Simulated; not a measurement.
# In4Er4Ni4, r2SCAN: a self-consistent calculation at fixed positions

Program: an electronic-structure code (development build), plane waves with its own PAW datasets. The cell is a known structure type with other elements put in, then strained and with its atoms displaced. It was generated, and needn't be a real material.

## Input

Lengths are in Å, energies in eV and positions fractional. Keys for the starting density, mixing and convergence are left out.

```yaml
crystal:
  lattice:
    - [7.223472, -0.00677, -0.062325]
    - [-0.00427, 4.435859, 0.008834]
    - [-0.067693, 0.015212, 7.534529]
  atoms:
    - { symbol: In, position: [0.300482, 0.24714, 0.414026] }
    - { symbol: In, position: [0.202849, 0.761363, 0.915449] }
    - { symbol: In, position: [0.799652, 0.256634, 0.090283] }
    - { symbol: In, position: [0.701321, 0.744686, 0.586703] }
    - { symbol: Er, position: [0.998621, 0.256494, 0.697158] }
    - { symbol: Er, position: [0.507946, 0.750598, 0.201554] }
    - { symbol: Er, position: [0.497161, 0.261697, 0.808853] }
    - { symbol: Er, position: [0.00283, 0.757928, 0.292846] }
    - { symbol: Ni, position: [0.198075, 0.254033, 0.086004] }
    - { symbol: Ni, position: [0.302323, 0.750113, 0.589951] }
    - { symbol: Ni, position: [0.698377, 0.24283, 0.404083] }
    - { symbol: Ni, position: [0.803323, 0.752827, 0.911312] }
kpoints:
  mp_grid: { grid: [3, 4, 3], shift: [0.5, 0.5, 0.0] }
magnetization:
  spin_polarized: false
scf:
  occupations: { method: fermi_dirac, width: 0.0312 }
  lower_state_search: standard
hamiltonian:
  pseudopotentials: { kind: paw }
  xc: r2scan
basis:
  ecutwfc: 500
```

## Result

- Free energy: -94219.0954 eV per cell, -7851.5913 eV per atom (its zero depends on the PAW datasets)
- Energy extrapolated to zero smearing: -94218.9217 eV per cell
- Valence electrons: 212
- k-points at the start of the run: 18
- Spin: not polarised

Electrons near each atom are the smooth valence density's integral over a sphere (radii in Å: In 1.40, Er 1.40, Ni 1.38). The spheres may overlap, only waves up to 11 Å⁻¹ are summed, and the values aren't ionic charges.

| Atom | Electrons |
|---|---|
| In 1 | 11.73 |
| In 2 | 11.76 |
| In 3 | 11.77 |
| In 4 | 11.73 |
| Er 5 | 19.99 |
| Er 6 | 20.00 |
| Er 7 | 19.98 |
| Er 8 | 20.01 |
| Ni 9 | 17.65 |
| Ni 10 | 17.62 |
| Ni 11 | 17.64 |
| Ni 12 | 17.63 |

Long-wave Fourier components of the smooth valence density, as its integral over the cell times exp(-iG·r), in electrons:

| h k l | d, Å | Re | Im |
|---|---|---|---|
| 0 0 1 | 7.534 | 1.97 | -1.43 |
| 1 0 0 | 7.223 | -0.01 | 0.42 |
| 1 0 -1 | 5.260 | 3.61 | -0.10 |
| 1 0 1 | 5.168 | 7.22 | 0.26 |
| 0 1 0 | 4.436 | -0.33 | 0.05 |
| 0 1 1 | 3.829 | 11.0 | -2.69 |
| 0 1 -1 | 3.816 | -12.4 | 2.11 |
| 1 -1 0 | 3.783 | 1.81 | -0.15 |
| 1 1 0 | 3.777 | 0.52 | -0.19 |
| 0 0 2 | 3.767 | -10.9 | 0.32 |
| 2 0 0 | 3.611 | -11.2 | -0.63 |
| 1 -1 -1 | 3.398 | 19.9 | -3.13 |
| 1 1 -1 | 3.384 | -19.9 | 1.88 |
| 1 1 1 | 3.368 | -17.5 | 1.21 |

This state isn't known to be the ground state.
